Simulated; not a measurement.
# P2Ni2Y, HSE06: a self-consistent calculation at fixed positions

Program: an electronic-structure code (development build), plane waves with its own PAW datasets. The cell is strained, with displaced atoms. It was generated, and needn't be a real material.

## Input

Lengths are in Å, energies in eV and positions fractional. Keys for the starting density, mixing and convergence are left out.

```yaml
crystal:
  lattice:
    - [-0.003298, 3.931063, 0.016765]
    - [3.85286, -0.003298, -0.001208]
    - [1.926242, 1.943612, -4.603439]
  atoms:
    - { symbol: P, position: [0.354325, 0.37894, 0.246002] }
    - { symbol: P, position: [0.714326, 0.630283, 0.71406] }
    - { symbol: Ni, position: [0.812539, 0.223142, 0.457418], spin: 2.0 }
    - { symbol: Ni, position: [0.227916, 0.741838, 0.501876], spin: 2.0 }
    - { symbol: "Y", position: [0.991786, 0.035018, 0.961668] }
kpoints:
  mp_grid: { grid: [3, 3, 2], shift: [0, 0, 0] }
magnetization:
  spin_polarized: true
scf:
  occupations: { method: fermi_dirac }
hamiltonian:
  pseudopotentials: { kind: paw }
  xc: hse06
basis:
  ecutwfc: 420
```

## Result

The hybrid ran on the mesh above. Its free energy and density were then corrected to a 5×5×4 mesh, by adding the change that a PBE run showed between the two meshes.

- Free energy: -17042.7042 eV per cell, -3408.5408 eV per atom (its zero depends on the PAW datasets)
- Valence electrons: 57
- k-points at the start of the run: 10
- Spin: collinear, with every site's spin moment under 0.01 μB

Electrons near each atom are the smooth valence density's integral over a sphere (radii in Å: P 1.39, Ni 1.38, Y 1.40). The spheres may overlap, only waves up to 11 Å⁻¹ are summed, and the values aren't ionic charges.

| Atom | Electrons |
|---|---|
| P 1 | 5.24 |
| P 2 | 5.62 |
| Ni 3 | 18.57 |
| Ni 4 | 18.66 |
| Y 5 | 8.98 |

Long-wave Fourier components of the smooth valence density, as its integral over the cell times exp(-iG·r), in electrons:

| h k l | d, Å | Re | Im |
|---|---|---|---|
| 0 0 1 | 4.611 | -24.4 | -2.24 |
| 1 0 0 | 3.627 | 12.1 | -0.18 |
| 1 0 1 | 3.605 | -1.90 | 2.24 |
| 0 1 1 | 3.556 | -2.46 | -1.56 |
| 0 1 0 | 3.554 | 4.42 | -1.10 |
| 1 -1 0 | 2.754 | -17.1 | 6.62 |
| 1 1 1 | 2.749 | -18.6 | -2.93 |
| 1 0 -1 | 2.432 | -3.73 | 1.06 |
| 1 0 2 | 2.411 | 4.13 | 1.96 |
| 0 1 2 | 2.404 | 12.8 | 4.23 |
| 0 1 -1 | 2.402 | 6.86 | -1.97 |
| 1 -1 -1 | 2.371 | 23.0 | -7.28 |
| 1 1 0 | 2.367 | 26.6 | -0.85 |
| 1 -1 1 | 2.358 | 27.0 | -0.79 |

This state isn't known to be the ground state.
